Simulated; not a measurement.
# Rh2YbBe2, PBE +U: a self-consistent calculation at fixed positions

Program: an electronic-structure code (development build), plane waves with its own PAW datasets. The cell is a known structure type with other elements put in, then strained and with its atoms displaced. It was generated, and needn't be a real material.

## Input

Lengths are in Å, energies in eV and positions fractional. Keys for the starting density, mixing and convergence are left out.

```yaml
crystal:
  lattice:
    - [0.054014, 3.855091, 0.009865]
    - [4.049391, 0.054014, 0.025214]
    - [2.022839, 1.94326, -4.377824]
  atoms:
    - { symbol: Rh, position: [0.792626, 0.315018, 0.468582], spin: 1.0 }
    - { symbol: Rh, position: [0.236933, 0.783061, 0.500575], spin: 1.0 }
    - { symbol: Yb, position: [0.921324, 0.050813, 0.008764], spin: 1.0 }
    - { symbol: Be, position: [0.379302, 0.38595, 0.223321] }
    - { symbol: Be, position: [0.594304, 0.608157, 0.809711] }
kpoints:
  mp_grid: { grid: [5, 5, 4], shift: [0.5, 0.5, 0.0] }
magnetization:
  spin_polarized: true
scf:
  occupations: { method: fermi_dirac }
hamiltonian:
  pseudopotentials: { kind: paw }
  xc: pbe
  hubbard:
    projectors: all-electron-ortho-atomic
    sites:
      - { species: Rh, l: d, u_eff: 3.08 }
      - { species: Yb, l: f, u_eff: 3.09 }
basis:
  ecutwfc: 420
```

## Result

- Free energy: -26783.2689 eV per cell, -5356.6538 eV per atom (its zero depends on the PAW datasets)
- Energy extrapolated to zero smearing: -26783.2118 eV per cell
- Valence electrons: 62
- k-points at the start of the run: 51
- Spin: collinear, with every site's spin moment under 0.01 μB

Electrons near each atom are the smooth valence density's integral over a sphere (radii in Å: Rh 1.40, Yb 1.40, Be 1.31). The spheres may overlap, only waves up to 11 Å⁻¹ are summed, and the values aren't ionic charges.

| Atom | Electrons |
|---|---|
| Rh 1 | 16.55 |
| Rh 2 | 16.52 |
| Yb 3 | 22.26 |
| Be 4 | 2.69 |
| Be 5 | 2.24 |

Long-wave Fourier components of the smooth valence density, as its integral over the cell times exp(-iG·r), in electrons:

| h k l | d, Å | Re | Im |
|---|---|---|---|
| 0 0 1 | 4.395 | -6.75 | -3.81 |
| 0 1 0 | 3.695 | 13.6 | -5.07 |
| 0 1 1 | 3.659 | 15.5 | -6.56 |
| 1 0 0 | 3.536 | 18.7 | 8.04 |
| 1 0 1 | 3.523 | 13.0 | 7.70 |
| 1 1 1 | 2.830 | -2.39 | 8.00 |
| 1 -1 0 | 2.754 | -7.77 | 7.13 |
| 1 1 0 | 2.393 | 29.1 | -3.95 |
| 0 1 -1 | 2.388 | 16.8 | -5.04 |
| 1 1 2 | 2.366 | 30.6 | -2.61 |
| 0 1 2 | 2.359 | 14.4 | -5.98 |
| 1 -1 1 | 2.339 | 26.0 | 14.6 |
| 1 0 -1 | 2.338 | 7.49 | 8.08 |
| 1 -1 -1 | 2.328 | 25.2 | 12.4 |

This state isn't known to be the ground state.
